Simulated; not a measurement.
# ThAg2, PBE: a self-consistent calculation at fixed positions

Program: an electronic-structure code (development build), plane waves with its own PAW datasets. The cell is a known structure type with other elements put in, then strained and with its atoms displaced. It was generated, and needn't be a real material.

## Input

Lengths are in Å, energies in eV and positions fractional. Keys for the starting density, mixing and convergence are left out.

```yaml
crystal:
  lattice:
    - [4.291964, 0.076258, -0.09973]
    - [-2.079941, 3.909848, -0.025868]
    - [-0.099017, -0.086824, 4.645072]
  atoms:
    - { symbol: Th, position: [0.998074, 0.984111, 0.0126] }
    - { symbol: Ag, position: [0.35095, 0.689654, 0.502364] }
    - { symbol: Ag, position: [0.664485, 0.336282, 0.515628] }
kpoints:
  mp_grid: { grid: [5, 5, 4], shift: [0.0, 0.5, 0.5] }
magnetization:
  spin_polarized: false
scf:
  occupations: { method: fermi_dirac }
  lower_state_search: "off"
hamiltonian:
  pseudopotentials: { kind: paw }
  xc: pbe
basis:
  ecutwfc: 420
```

## Result

- Free energy: -28414.2412 eV per cell, -9471.4137 eV per atom (its zero depends on the PAW datasets)
- Energy extrapolated to zero smearing: -28414.1835 eV per cell
- Valence electrons: 50
- k-points at the start of the run: 50
- Spin: not polarised

Electrons near each atom are the smooth valence density's integral over a sphere (radii in Å: Th 1.40, Ag 1.40). The spheres may overlap, only waves up to 11 Å⁻¹ are summed, and the values aren't ionic charges.

| Atom | Electrons |
|---|---|
| Th 1 | 8.35 |
| Ag 2 | 18.26 |
| Ag 3 | 18.25 |

Long-wave Fourier components of the smooth valence density, as the integral over the cell of the density times exp(-iG·r), in electrons:

| h k l | d, Å | Re | Im |
|---|---|---|---|
| 0 0 1 | 4.639 | -24.6 | 1.23 |
| 0 1 0 | 3.944 | -7.35 | 1.66 |
| 1 0 0 | 3.821 | -10.6 | 0.86 |
| 1 -1 0 | 3.715 | -9.08 | -0.96 |
| 0 1 -1 | 3.061 | 14.2 | 0.42 |
| 1 0 -1 | 3.035 | 18.7 | 0.46 |
| 0 1 1 | 2.952 | 15.5 | -1.58 |
| 1 -1 -1 | 2.929 | 15.0 | 1.01 |
| 1 -1 1 | 2.871 | 16.4 | -0.87 |
| 1 0 1 | 2.870 | 15.9 | -1.55 |
| 0 0 2 | 2.320 | 21.6 | -2.55 |
| 1 1 0 | 2.275 | 21.0 | -2.30 |
| 1 -2 0 | 2.209 | 20.3 | 1.84 |
| 2 -1 0 | 2.144 | 19.6 | -0.39 |

This state isn't known to be the ground state.
